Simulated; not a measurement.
# Co, r2SCAN: a self-consistent calculation at fixed positions

Program: an electronic-structure code (development build), plane waves with its own PAW datasets. The system is an isolated atom, molecule or cluster in a periodic box.

## Input

Lengths are in Å, energies in eV and positions fractional. Keys for the starting density, mixing and convergence are left out.

```yaml
crystal:
  lattice:
    - [11.86003, 0.0, 0.0]
    - [0.0, 10.566957, 0.0]
    - [0.0, 0.0, 11.827374]
  atoms:
    - { symbol: Co, position: [0.77986, 0.280556, 0.082139] }
kpoints:
  mp_grid: { grid: [1, 1, 1], shift: [0.0, 0.0, 0.0] }
magnetization:
  spin_polarized: false
scf:
  occupations: { method: fermi_dirac }
  lower_state_search: "off"
hamiltonian:
  pseudopotentials: { kind: paw }
  xc: r2scan
basis:
  ecutwfc: 500
```

## Result

- Free energy: -5123.9685 eV per cell, -5123.9685 eV per atom (its zero depends on the PAW datasets)
- Energy extrapolated to zero smearing: -5123.6435 eV per cell
- Valence electrons: 17
- k-points at the start of the run: 1
- Spin: not polarised

Electrons near each atom are the smooth valence density's integral over a sphere (radii in Å: Co 1.39). The spheres may overlap, only waves up to 11 Å⁻¹ are summed, and the values aren't ionic charges.

| Atom | Electrons |
|---|---|
| Co 1 | 15.77 |

Long-wave Fourier components of the smooth valence density, as its integral over the cell times exp(-iG·r), in electrons:

| h k l | d, Å | Re | Im |
|---|---|---|---|
| 1 0 0 | 11.860 | 3.09 | 16.3 |
| 0 0 1 | 11.827 | 14.4 | -8.18 |
| 0 1 0 | 10.567 | -3.14 | -16.2 |
| 1 0 1 | 8.375 | 10.5 | 12.3 |
| 1 0 -1 | 8.375 | -5.22 | 15.3 |
| 1 1 0 | 7.890 | 14.9 | -5.96 |
| 1 -1 0 | 7.890 | -16.1 | -0.07 |
| 0 1 1 | 7.880 | -10.5 | -12.2 |
| 0 1 -1 | 7.880 | 5.12 | -15.2 |
| 1 1 1 | 6.563 | 9.83 | -12.3 |
| 1 1 -1 | 6.563 | 15.6 | 2.14 |
| 1 -1 1 | 6.563 | -13.7 | 7.70 |
| 1 -1 -1 | 6.563 | -13.6 | -7.82 |
| 2 0 0 | 5.930 | -14.4 | 5.67 |

A later search on this cell and these settings reached a state 149 meV per atom lower, so the state above isn't the ground state.
